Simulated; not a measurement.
# O4Be2In2, PBE0: a self-consistent calculation at fixed positions

Program: an electronic-structure code (development build), plane waves with its own PAW datasets. The cell is a known structure type with other elements put in, at an estimated volume. It was generated, and needn't be a real material.

## Input

Lengths are in Å, energies in eV and positions fractional. Keys for the starting density, mixing and convergence are left out.

```yaml
crystal:
  lattice:
    - [1.58183, 2.739808, 0.0]
    - [-1.58183, 2.739808, 0.0]
    - [0.0, 0.0, 11.881725]
  atoms:
    - { symbol: O, position: [0.3333, 0.3334, 0.0841] }
    - { symbol: O, position: [0.6666, 0.6667, 0.5841] }
    - { symbol: O, position: [0.3333, 0.3334, 0.4159] }
    - { symbol: O, position: [0.6667, 0.6667, 0.9159] }
    - { symbol: Be, position: [0.3333, 0.3334, 0.25] }
    - { symbol: Be, position: [0.6666, 0.6667, 0.75] }
    - { symbol: In, position: [0.0, 0.0, 0.0] }
    - { symbol: In, position: [0.0, 0.0, 0.5] }
kpoints:
  mp_grid: { grid: [4, 4, 1], shift: [0, 0, 0] }
magnetization:
  spin_polarized: false
scf:
  occupations: { method: fermi_dirac }
hamiltonian:
  pseudopotentials: { kind: paw }
  xc: pbe0
basis:
  ecutwfc: 420
```

## Result

The hybrid ran on the mesh above. Its free energy and density were then corrected to a 7×7×2 mesh, by adding the change that a PBE run showed between the two meshes.

- Free energy: -13653.5127 eV per cell, -1706.6891 eV per atom (its zero depends on the PAW datasets)
- Valence electrons: 54
- k-points at the start of the run: 10
- Spin: not polarised

Electrons near each atom are the smooth valence density's integral over a sphere (radii in Å: O 0.95, Be 1.31, In 1.40). The spheres may overlap, only waves up to 11 Å⁻¹ are summed, and the values aren't ionic charges.

| Atom | Electrons |
|---|---|
| O 1 | 5.79 |
| O 2 | 5.79 |
| O 3 | 5.79 |
| O 4 | 5.79 |
| Be 5 | 1.36 |
| Be 6 | 1.36 |
| In 7 | 12.05 |
| In 8 | 12.05 |

Long-wave Fourier components of the smooth valence density, as its integral over the cell times exp(-iG·r), in electrons:

| h k l | d, Å | Re | Im |
|---|---|---|---|
| 0 0 2 | 5.941 | 30.3 | 0.00 |
| 0 0 4 | 2.970 | 6.23 | 0.00 |
| 0 1 0 | 2.740 | 5.12 | 0.00 |
| 1 0 0 | 2.740 | 5.12 | 0.00 |
| 1 1 0 | 2.740 | 5.12 | 0.00 |
| 0 1 1 | 2.670 | -7.71 | 0.00 |
| 0 1 -1 | 2.670 | 7.71 | 0.00 |
| 1 0 1 | 2.670 | -7.71 | 0.00 |
| 1 0 -1 | 2.670 | 7.71 | 0.00 |
| 1 1 1 | 2.670 | 7.71 | 0.00 |
| 1 1 -1 | 2.670 | -7.71 | 0.00 |
| 0 1 2 | 2.488 | 9.00 | 0.00 |
| 0 1 -2 | 2.488 | 9.00 | 0.00 |
| 1 0 2 | 2.488 | 9.00 | 0.00 |

This state isn't known to be the ground state.
